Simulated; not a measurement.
# Ir6Zr6Si6, r2SCAN: a self-consistent calculation at fixed positions

Program: an electronic-structure code (development build), plane waves with its own PAW datasets. The cell is a slab in vacuum. It was generated, and needn't be a real material.

## Input

Lengths are in Å, energies in eV and positions fractional. Keys for the starting density, mixing and convergence are left out.

```yaml
crystal:
  lattice:
    - [6.833322, 0.0, 0.0]
    - [0.031566, -3.764562, 0.0]
    - [0.0, 0.0, 27.31622336]
  atoms:
    - { symbol: Ir, position: [0.680984, 0.988005, 0.47297504], spin: 1.0 }
    - { symbol: Ir, position: [0.159978, 0.970992, 0.68882961], spin: 1.0 }
    - { symbol: Ir, position: [0.796114, 0.983718, 0.31298968], spin: 1.0 }
    - { symbol: Ir, position: [0.307491, 0.987062, 0.52610432], spin: 1.0 }
    - { symbol: Ir, position: [0.177931, 0.988165, 0.36445073], spin: 1.0 }
    - { symbol: Ir, position: [0.677197, 0.995015, 0.57939517], spin: 1.0 }
    - { symbol: Zr, position: [0.849396, 0.468846, 0.40312132] }
    - { symbol: Zr, position: [0.3288, 0.503581, 0.61261173] }
    - { symbol: Zr, position: [0.47482, 0.496892, 0.3111704] }
    - { symbol: Zr, position: [0.967321, 0.498829, 0.52733758] }
    - { symbol: Zr, position: [0.354985, 0.485108, 0.43353104] }
    - { symbol: Zr, position: [0.825667, 0.501587, 0.65025175] }
    - { symbol: Si, position: [0.064739, 0.533624, 0.31294666] }
    - { symbol: Si, position: [0.548626, 0.490411, 0.52532804] }
    - { symbol: Si, position: [0.570346, 0.999878, 0.3806006] }
    - { symbol: Si, position: [0.054942, 0.997569, 0.59361486] }
    - { symbol: Si, position: [0.045521, 0.991494, 0.45586151] }
    - { symbol: Si, position: [0.538143, 0.958894, 0.66862434] }
kpoints:
  mp_grid: { grid: [3, 5, 1], shift: [0.0, 0.0, 0.0] }
magnetization:
  spin_polarized: true
scf:
  occupations: { method: cold, width: 0.0949 }
hamiltonian:
  pseudopotentials: { kind: paw }
  xc: r2scan
efield:
  axis: 3
  dipole_correction: true
basis:
  ecutwfc: 500
```

## Result

- Free energy: -100707.1003 eV per cell, -5594.8389 eV per atom (its zero depends on the PAW datasets)
- Energy extrapolated to zero smearing: -100707.1066 eV per cell
- Valence electrons: 198
- k-points at the start of the run: 8
- Spin: collinear
- Total spin moment of the cell: about 0.8 μB

Electrons near each atom are the smooth valence density's integral over a sphere (radii in Å: Ir 1.40, Zr 1.40, Si 1.40). The spheres may overlap, only waves up to 11 Å⁻¹ are summed, and the values aren't ionic charges. The spin moments are the program's own, from other spheres that don't overlap.

| Atom | Electrons | Spin moment, μB |
|---|---|---|
| Ir 1 | 16.12 | 0.01 |
| Ir 2 | 15.71 | 0.00 |
| Ir 3 | 15.95 | 0.10 |
| Ir 4 | 16.13 | 0.00 |
| Ir 5 | 16.08 | 0.07 |
| Ir 6 | 16.09 | 0.00 |
| Zr 7 | 10.04 | 0.03 |
| Zr 8 | 10.00 | 0.00 |
| Zr 9 | 9.89 | 0.17 |
| Zr 10 | 10.06 | 0.00 |
| Zr 11 | 9.95 | 0.00 |
| Zr 12 | 9.89 | 0.00 |
| Si 13 | 3.51 | 0.07 |
| Si 14 | 3.89 | 0.00 |
| Si 15 | 3.80 | 0.00 |
| Si 16 | 3.75 | 0.00 |
| Si 17 | 3.72 | 0.00 |
| Si 18 | 3.36 | 0.01 |

Long-wave Fourier components of the smooth valence density, as its integral over the cell times exp(-iG·r), in electrons:

| h k l | d, Å | Re | Im |
|---|---|---|---|
| 0 0 1 | 27.316 | -142 | -9.04 |
| 0 0 2 | 13.658 | 30.9 | 4.65 |
| 0 0 3 | 9.105 | 33.7 | 8.72 |
| 1 0 0 | 6.833 | 0.20 | 2.00 |
| 0 0 4 | 6.829 | -18.3 | -15.7 |
| 1 0 1 | 6.629 | 14.8 | 0.32 |
| 1 0 -1 | 6.629 | -6.61 | -5.80 |
| 1 0 2 | 6.111 | -15.5 | 6.00 |
| 1 0 -2 | 6.111 | -8.19 | 2.42 |
| 1 0 3 | 5.465 | 2.12 | -14.5 |
| 1 0 -3 | 5.465 | 25.4 | 4.99 |
| 0 0 5 | 5.463 | -21.9 | 10.5 |
| 1 0 4 | 4.830 | 4.21 | 11.9 |
| 1 0 -4 | 4.830 | -17.6 | -5.55 |

This state isn't known to be the ground state.
